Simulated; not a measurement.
# Na2Se, a composed functional: a self-consistent calculation at fixed positions

Program: an electronic-structure code (development build), plane waves with its own PAW datasets. The cell is a known structure type with other elements put in, then strained and with its atoms displaced. It was generated, and needn't be a real material.

## Input

Lengths are in Å, energies in eV and positions fractional. Keys for the starting density, mixing and convergence are left out.

```yaml
crystal:
  lattice:
    - [0.05869, 3.356505, 3.35437]
    - [3.340084, 0.06658, 3.34648]
    - [3.345006, 3.353537, 0.061658]
  atoms:
    - { symbol: Na, position: [0.17136, 0.256666, 0.304968] }
    - { symbol: Na, position: [0.749852, 0.677937, 0.7879] }
    - { symbol: Se, position: [0.019547, 0.043351, 0.895111] }
kpoints:
  mp_grid: { grid: [3, 3, 3], shift: [0, 0, 0] }
magnetization:
  spin_polarized: false
scf:
  occupations: { method: gaussian, width: 0.1076 }
hamiltonian:
  pseudopotentials: { kind: paw }
  xc:
    exchange: pbe
    correlation: pbe
    exx: [{ coeff: 0.282, omega: 0.493 }, { coeff: 0.089 }]
basis:
  ecutwfc: 420
```

## Result

The hybrid ran on the mesh above. Its free energy and density were then corrected to a 5×5×5 mesh, by adding the change that a PBE run showed between the two meshes.

- Free energy: -8446.0973 eV per cell, -2815.3658 eV per atom (its zero depends on the PAW datasets)
- Valence electrons: 34
- k-points at the start of the run: 14
- Spin: not polarised

Electrons near each atom are the smooth valence density's integral over a sphere (radii in Å: Na 1.40, Se 1.40). The spheres may overlap, only waves up to 11 Å⁻¹ are summed, and the values aren't ionic charges.

| Atom | Electrons |
|---|---|
| Na 1 | 8.53 |
| Na 2 | 8.41 |
| Se 3 | 15.20 |

Long-wave Fourier components of the smooth valence density, as its integral over the cell times exp(-iG·r), in electrons:

| h k l | d, Å | Re | Im |
|---|---|---|---|
| 1 1 1 | 3.903 | 13.1 | 3.46 |
| 1 0 0 | 3.812 | 16.0 | -0.69 |
| 0 0 1 | 3.808 | 9.24 | 8.02 |
| 0 1 0 | 3.801 | 8.70 | -4.14 |
| 1 0 1 | 3.321 | -3.51 | 6.58 |
| 1 1 0 | 3.319 | -1.65 | -10.6 |
| 0 1 1 | 3.312 | -2.33 | 5.53 |
| 2 1 1 | 2.372 | 19.7 | 5.94 |
| 1 1 2 | 2.368 | 17.2 | 5.68 |
| 1 2 1 | 2.363 | 19.6 | 3.97 |
| 1 0 -1 | 2.326 | 16.0 | -0.49 |
| 0 1 -1 | 2.324 | 15.4 | -1.62 |
| 1 -1 0 | 2.323 | 19.1 | 1.79 |
| 2 1 2 | 2.027 | 6.91 | 5.80 |

This state isn't known to be the ground state.
